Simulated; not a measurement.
# Zn2CaIn2, LDA: a self-consistent calculation at fixed positions

Program: an electronic-structure code (development build), plane waves with its own PAW datasets. The cell is a known structure type with other elements put in, at an estimated volume, with no exact symmetry. It was generated, and needn't be a real material.

## Input

Lengths are in Å, energies in eV and positions fractional. Keys for the starting density, mixing and convergence are left out.

```yaml
crystal:
  lattice:
    - [4.33751804, -0.04381112, 0.00677493]
    - [-2.20669978, 3.77469407, -0.0078792]
    - [0.01138678, -0.00871655, 7.34014646]
  atoms:
    - { symbol: Zn, position: [0.36581, 0.682999, 0.645059] }
    - { symbol: Zn, position: [0.683572, 0.33653, 0.297418] }
    - { symbol: Ca, position: [0.996269, 0.956123, 0.982925] }
    - { symbol: In, position: [0.280557, 0.553039, 0.260889] }
    - { symbol: In, position: [0.748323, 0.359326, 0.763114] }
kpoints:
  mp_grid: { grid: [5, 5, 3], shift: [0.5, 0.5, 0.5] }
magnetization:
  spin_polarized: false
scf:
  occupations: { method: gaussian, width: 0.0562 }
  lower_state_search: "off"
hamiltonian:
  pseudopotentials: { kind: paw }
  xc: lda
basis:
  ecutwfc: 420
```

## Result

- Free energy: -19178.3576 eV per cell, -3835.6715 eV per atom (its zero depends on the PAW datasets)
- Energy extrapolated to zero smearing: -19178.3544 eV per cell
- Valence electrons: 60
- k-points at the start of the run: 38
- Spin: not polarised

Electrons near each atom are the smooth valence density's integral over a sphere (radii in Å: Zn 1.40, Ca 1.40, In 1.40). The spheres may overlap, only waves up to 11 Å⁻¹ are summed, and the values aren't ionic charges.

| Atom | Electrons |
|---|---|
| Zn 1 | 11.24 |
| Zn 2 | 11.47 |
| Ca 3 | 8.53 |
| In 4 | 11.74 |
| In 5 | 11.64 |

Long-wave Fourier components of the smooth valence density, as its integral over the cell times exp(-iG·r), in electrons:

| h k l | d, Å | Re | Im |
|---|---|---|---|
| 0 0 1 | 7.340 | -1.25 | -0.94 |
| 1 -1 0 | 3.788 | -11.0 | 2.34 |
| 0 1 0 | 3.752 | -16.5 | -1.65 |
| 1 0 0 | 3.723 | -5.15 | 1.88 |
| 0 0 2 | 3.670 | -21.2 | 0.27 |
| 1 -1 1 | 3.372 | 9.32 | -7.92 |
| 1 -1 -1 | 3.361 | 8.91 | -2.80 |
| 0 1 -1 | 3.344 | 14.3 | -6.58 |
| 0 1 1 | 3.338 | 4.50 | 2.91 |
| 1 0 1 | 3.322 | 7.51 | 3.95 |
| 1 0 -1 | 3.318 | 13.9 | 2.18 |
| 1 -1 2 | 2.641 | 25.8 | 0.62 |
| 1 -1 -2 | 2.631 | 4.64 | -0.66 |
| 0 1 -2 | 2.627 | 8.33 | 7.63 |

This state isn't known to be the ground state.
